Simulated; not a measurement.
# La2Co2O3Se2, PBE +U: a self-consistent calculation at fixed positions

Program: an electronic-structure code (development build), plane waves with its own PAW datasets. The cell matches entry 4103720 of the Crystallography Open Database, at 0.993 times its volume per atom.

## Input

Lengths are in Å, energies in eV and positions fractional. Keys for the starting density, mixing and convergence are left out.

```yaml
crystal:
  lattice:
    - [0.0, 4.051255, 0.0]
    - [4.051255, 0.0, 0.0]
    - [2.025628, 2.025628, -9.170183]
  atoms:
    - { symbol: La, position: [0.68344, 0.68344, 0.63312] }
    - { symbol: La, position: [0.31656, 0.31656, 0.36688] }
    - { symbol: Co, position: [0.0, 0.5, 0.0], spin: -3.0 }
    - { symbol: Co, position: [0.5, 0.0, 0.0], spin: 3.0 }
    - { symbol: O, position: [0.25, 0.75, 0.5] }
    - { symbol: O, position: [0.75, 0.25, 0.5] }
    - { symbol: O, position: [0.5, 0.5, 0.0] }
    - { symbol: Se, position: [0.09516, 0.09516, 0.80968] }
    - { symbol: Se, position: [0.90484, 0.90484, 0.19032] }
kpoints:
  mp_grid: { grid: [5, 5, 2], shift: [0.0, 0.0, 0.5] }
magnetization:
  spin_polarized: true
  magnetic_field: 85.51
scf:
  occupations: { method: fermi_dirac }
hamiltonian:
  pseudopotentials: { kind: paw }
  xc: pbe
  hubbard:
    projectors: all-electron-ortho-atomic
    sites: [{ species: Co, l: d, u_eff: 3.22 }]
basis:
  ecutwfc: 420
```

## Result

- Free energy: -35400.2045 eV per cell, -3933.3561 eV per atom (its zero depends on the PAW datasets)
- Energy extrapolated to zero smearing: -35400.2042 eV per cell
- Valence electrons: 106
- k-points at the start of the run: 25
- Spin: collinear
- Total spin moment of the cell: about 0.0 μB

Electrons near each atom are the smooth valence density's integral over a sphere (radii in Å: La 1.40, Co 1.39, O 0.95, Se 1.40). The spheres may overlap, only waves up to 11 Å⁻¹ are summed, and the values aren't ionic charges. The spin moments are the program's own, from other spheres that don't overlap.

| Atom | Electrons | Spin moment, μB |
|---|---|---|
| La 1 | 8.30 | 0.00 |
| La 2 | 8.30 | 0.00 |
| Co 3 | 16.36 | -2.39 |
| Co 4 | 16.36 | 2.39 |
| O 5 | 5.72 | 0.00 |
| O 6 | 5.72 | 0.00 |
| O 7 | 5.71 | 0.00 |
| Se 8 | 15.13 | 0.00 |
| Se 9 | 15.13 | 0.00 |

Long-wave Fourier components of the smooth valence density, as its integral over the cell times exp(-iG·r), in electrons:

| h k l | d, Å | Re | Im |
|---|---|---|---|
| 0 0 1 | 9.170 | 25.0 | 0.00 |
| 0 0 2 | 4.585 | 24.4 | 0.00 |
| 0 1 0 | 3.956 | 11.1 | 0.00 |
| 0 1 1 | 3.956 | 11.1 | 0.00 |
| 1 0 0 | 3.956 | 11.1 | 0.00 |
| 1 0 1 | 3.956 | 11.1 | 0.00 |
| 0 1 2 | 3.377 | -0.75 | 0.00 |
| 0 1 -1 | 3.377 | -0.75 | 0.00 |
| 1 0 2 | 3.377 | -0.75 | 0.00 |
| 1 0 -1 | 3.377 | -0.75 | 0.00 |
| 0 0 3 | 3.057 | 7.27 | 0.00 |
| 1 1 1 | 2.865 | -0.20 | 0.00 |
| 1 -1 0 | 2.865 | -0.20 | 0.00 |
| 1 1 0 | 2.734 | -8.06 | 0.00 |

This state isn't known to be the ground state.
